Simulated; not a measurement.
# Rb2Hg2N6O12, r2SCAN: a self-consistent calculation at fixed positions

Program: an electronic-structure code (development build), plane waves with its own PAW datasets. The cell is a slab in vacuum. It was generated, and needn't be a real material.

## Input

Lengths are in Å, energies in eV and positions fractional. Keys for the starting density, mixing and convergence are left out.

```yaml
crystal:
  lattice:
    - [5.426583, 0.0, 0.0]
    - [0.031915, 5.522949, 0.0]
    - [0.0, 0.0, 18.680121]
  atoms:
    - { symbol: Rb, position: [0.994293, 0.00362, 0.254871] }
    - { symbol: Rb, position: [0.983192, 0.004941, 0.542177] }
    - { symbol: Hg, position: [0.496855, 0.49126, 0.110756] }
    - { symbol: Hg, position: [0.4867, 0.518938, 0.394463] }
    - { symbol: "N", position: [0.498293, 0.000594, 0.109132] }
    - { symbol: "N", position: [0.487633, 0.012281, 0.400527] }
    - { symbol: "N", position: [0.489695, 0.517751, 0.254511] }
    - { symbol: "N", position: [0.489466, 0.515352, 0.540894] }
    - { symbol: "N", position: [0.996993, 0.507671, 0.110239] }
    - { symbol: "N", position: [0.987788, 0.512565, 0.398064] }
    - { symbol: O, position: [0.494525, 0.994664, 0.033549] }
    - { symbol: O, position: [0.484521, 0.008926, 0.324619] }
    - { symbol: O, position: [0.494697, 0.003895, 0.186542] }
    - { symbol: O, position: [0.482233, 0.00359, 0.475107] }
    - { symbol: O, position: [0.235334, 0.514824, 0.256501] }
    - { symbol: O, position: [0.223882, 0.503306, 0.543481] }
    - { symbol: O, position: [0.749627, 0.509427, 0.251804] }
    - { symbol: O, position: [0.745805, 0.522987, 0.54627] }
    - { symbol: O, position: [0.996796, 0.243635, 0.107698] }
    - { symbol: O, position: [0.984052, 0.243296, 0.398233] }
    - { symbol: O, position: [0.984681, 0.753909, 0.107499] }
    - { symbol: O, position: [0.965494, 0.776467, 0.399756] }
kpoints:
  mp_grid: { grid: [4, 3, 1], shift: [0.0, 0.0, 0.0] }
magnetization:
  spin_polarized: false
scf:
  occupations: { method: fermi_dirac }
  lower_state_search: "off"
hamiltonian:
  pseudopotentials: { kind: paw }
  xc: r2scan
basis:
  ecutwfc: 500
```

## Result

- Free energy: -43292.3270 eV per cell, -1967.8330 eV per atom (its zero depends on the PAW datasets)
- Energy extrapolated to zero smearing: -43291.8344 eV per cell
- Valence electrons: 160
- k-points at the start of the run: 7
- Spin: not polarised

Electrons near each atom are the smooth valence density's integral over a sphere (radii in Å: Rb 1.40, Hg 1.40, N 1.02, O 0.95). The spheres may overlap, only waves up to 11 Å⁻¹ are summed, and the values aren't ionic charges.

| Atom | Electrons |
|---|---|
| Rb 1 | 7.46 |
| Rb 2 | 7.45 |
| Hg 3 | 18.48 |
| Hg 4 | 18.45 |
| N 5 | 4.92 |
| N 6 | 5.02 |
| N 7 | 5.08 |
| N 8 | 4.99 |
| N 9 | 5.02 |
| N 10 | 4.79 |
| O 11 | 5.50 |
| O 12 | 5.54 |
| O 13 | 5.50 |
| O 14 | 5.58 |
| O 15 | 5.59 |
| O 16 | 5.51 |
| O 17 | 5.55 |
| O 18 | 5.58 |
| O 19 | 5.46 |
| O 20 | 5.47 |
| O 21 | 5.60 |
| O 22 | 5.50 |

Long-wave Fourier components of the smooth valence density, as the integral over the cell of the density times exp(-iG·r), in electrons:

| h k l | d, Å | Re | Im |
|---|---|---|---|
| 0 0 1 | 18.680 | -26.8 | -83.1 |
| 0 0 2 | 9.340 | 18.6 | -11.9 |
| 0 0 3 | 6.227 | -18.1 | -31.9 |
| 0 1 0 | 5.523 | -27.6 | 3.06 |
| 1 0 0 | 5.426 | -27.8 | -0.41 |
| 0 1 1 | 5.296 | 8.66 | 11.6 |
| 0 1 -1 | 5.296 | 6.44 | -17.3 |
| 1 0 1 | 5.211 | -3.34 | 17.9 |
| 1 0 -1 | 5.211 | -2.06 | -17.3 |
| 0 1 2 | 4.754 | -3.70 | 5.60 |
| 0 1 -2 | 4.754 | -0.23 | -4.58 |
| 1 0 2 | 4.692 | -3.72 | -1.00 |
| 1 0 -2 | 4.692 | -5.98 | 1.42 |
| 0 0 4 | 4.670 | -25.3 | -16.2 |

This state isn't known to be the ground state.
